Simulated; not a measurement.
# Tm2Te2, PBE +U: a self-consistent calculation at fixed positions

Program: an electronic-structure code (development build), plane waves with its own PAW datasets. The cell matches entry 1540816 of the Crystallography Open Database, at 0.967 times its volume per atom.

## Input

Lengths are in Å, energies in eV and positions fractional. Keys for the starting density, mixing and convergence are left out.

```yaml
crystal:
  lattice:
    - [0.0, 3.1413859, 3.1413859]
    - [3.1413859, 0.0, 3.1413859]
    - [6.2827718, 6.2827718, 0.0]
  atoms:
    - { symbol: Tm, position: [0.5, 0.5, 0.25], spin: -3.0 }
    - { symbol: Tm, position: [0.5, 0.5, 0.75], spin: -3.0 }
    - { symbol: Te, position: [0.0, 0.0, 0.0], spin: 0.6 }
    - { symbol: Te, position: [0.0, 0.0, 0.5], spin: 0.6 }
kpoints:
  mp_grid: { grid: [5, 5, 3], shift: [0.5, 0.5, 0.0] }
magnetization:
  spin_polarized: true
scf:
  occupations: { method: fermi_dirac }
  lower_state_search: "off"
hamiltonian:
  pseudopotentials: { kind: paw }
  xc: pbe
  hubbard:
    projectors: all-electron-ortho-atomic
    sites: [{ species: Tm, l: f, u: 4.38, j: 0.91 }]
basis:
  ecutwfc: 420
```

## Result

- Free energy: -39788.7390 eV per cell, -9947.1848 eV per atom (its zero depends on the PAW datasets)
- Valence electrons: 78
- Spin: collinear
- Total spin moment of the cell: about -2.1 μB

Electrons near each atom are the smooth valence density's integral over a sphere (radii in Å: Tm 1.40, Te 1.40). The spheres may overlap, only waves up to 11 Å⁻¹ are summed, and the values aren't ionic charges. The spin moments are the program's own, from other spheres that don't overlap.

| Atom | Electrons | Spin moment, μB |
|---|---|---|
| Tm 1 | 20.89 | -1.08 |
| Tm 2 | 20.89 | -1.08 |
| Te 3 | 14.35 | 0.00 |
| Te 4 | 14.35 | 0.00 |

Long-wave Fourier components of the smooth valence density, as its integral over the cell times exp(-iG·r), in electrons:

| h k l | d, Å | Re | Im |
|---|---|---|---|
| 1 0 0 | 3.627 | -12.9 | 0.00 |
| 0 0 2 | 3.627 | -12.9 | 0.00 |
| 0 1 0 | 3.627 | -12.9 | 0.00 |
| 1 1 2 | 3.627 | -12.9 | 0.00 |
| 1 0 2 | 3.141 | 52.1 | 0.00 |
| 0 1 2 | 3.141 | 52.1 | 0.00 |
| 1 1 0 | 3.141 | 52.1 | 0.00 |
| 1 -1 0 | 2.221 | 39.4 | 0.00 |
| 0 1 -2 | 2.221 | 39.4 | 0.00 |
| 1 0 -2 | 2.221 | 39.4 | 0.00 |
| 1 1 4 | 2.221 | 39.4 | 0.00 |
| 1 2 2 | 2.221 | 39.4 | 0.00 |
| 2 1 2 | 2.221 | 39.4 | 0.00 |
| 1 -1 2 | 1.894 | -11.3 | 0.00 |

This state isn't known to be the ground state. An open f shell has many self-consistent states, and a run often ends in a higher one.
